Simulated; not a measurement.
# S2, a composed functional: a self-consistent calculation at fixed positions

Program: an electronic-structure code (development build), plane waves with its own PAW datasets. The system is an isolated atom, molecule or cluster in a periodic box.

## Input

Lengths are in Å, energies in eV and positions fractional. Keys for the starting density, mixing and convergence are left out.

```yaml
crystal:
  lattice:
    - [12.285312, 0.0, 0.0]
    - [0.0, 12.285312, 0.0]
    - [0.0, 0.0, 12.285312]
  atoms:
    - { symbol: S, position: [0.5, 0.5, 0.415046129], spin: 2.0 }
    - { symbol: S, position: [0.5, 0.5, 0.584953871], spin: 0.0 }
kpoints:
  mp_grid: { grid: [1, 1, 1], shift: [0, 0, 0] }
magnetization:
  spin_polarized: true
scf:
  occupations: { method: fermi_dirac }
hamiltonian:
  pseudopotentials: { kind: paw }
  xc:
    exchange: pbe
    correlation: pbe
    exx: { coeff: 0.152, omega: 0.291 }
basis:
  ecutwfc: 420
```

## Result

- Free energy: -1803.1285 eV per cell, -901.5642 eV per atom (its zero depends on the PAW datasets)
- Energy extrapolated to zero smearing: -1803.1284 eV per cell
- Valence electrons: 12
- k-points at the start of the run: 1
- Spin: collinear
- Total spin moment of the cell: about 2.0 μB

Electrons near each atom are the smooth valence density's integral over a sphere (radii in Å: S 1.32). The spheres may overlap, only waves up to 11 Å⁻¹ are summed, and the values aren't ionic charges. The spin moments are the program's own, from other spheres that don't overlap.

| Atom | Electrons | Spin moment, μB |
|---|---|---|
| S 1 | 5.07 | 0.50 |
| S 2 | 5.07 | 0.50 |

Long-wave Fourier components of the smooth valence density, as its integral over the cell times exp(-iG·r), in electrons:

| h k l | d, Å | Re | Im |
|---|---|---|---|
| 0 0 1 | 12.285 | -9.84 | 0.00 |
| 0 1 0 | 12.285 | -11.4 | 0.00 |
| 1 0 0 | 12.285 | -11.4 | 0.00 |
| 0 1 1 | 8.687 | 9.32 | 0.00 |
| 0 1 -1 | 8.687 | 9.32 | 0.00 |
| 1 0 1 | 8.687 | 9.32 | 0.00 |
| 1 0 -1 | 8.687 | 9.32 | 0.00 |
| 1 1 0 | 8.687 | 10.8 | 0.00 |
| 1 -1 0 | 8.687 | 10.8 | 0.00 |
| 1 1 1 | 7.093 | -8.82 | 0.00 |
| 1 1 -1 | 7.093 | -8.82 | 0.00 |
| 1 -1 1 | 7.093 | -8.82 | 0.00 |
| 1 -1 -1 | 7.093 | -8.82 | 0.00 |
| 0 0 2 | 6.143 | 4.79 | 0.00 |

This state isn't known to be the ground state.
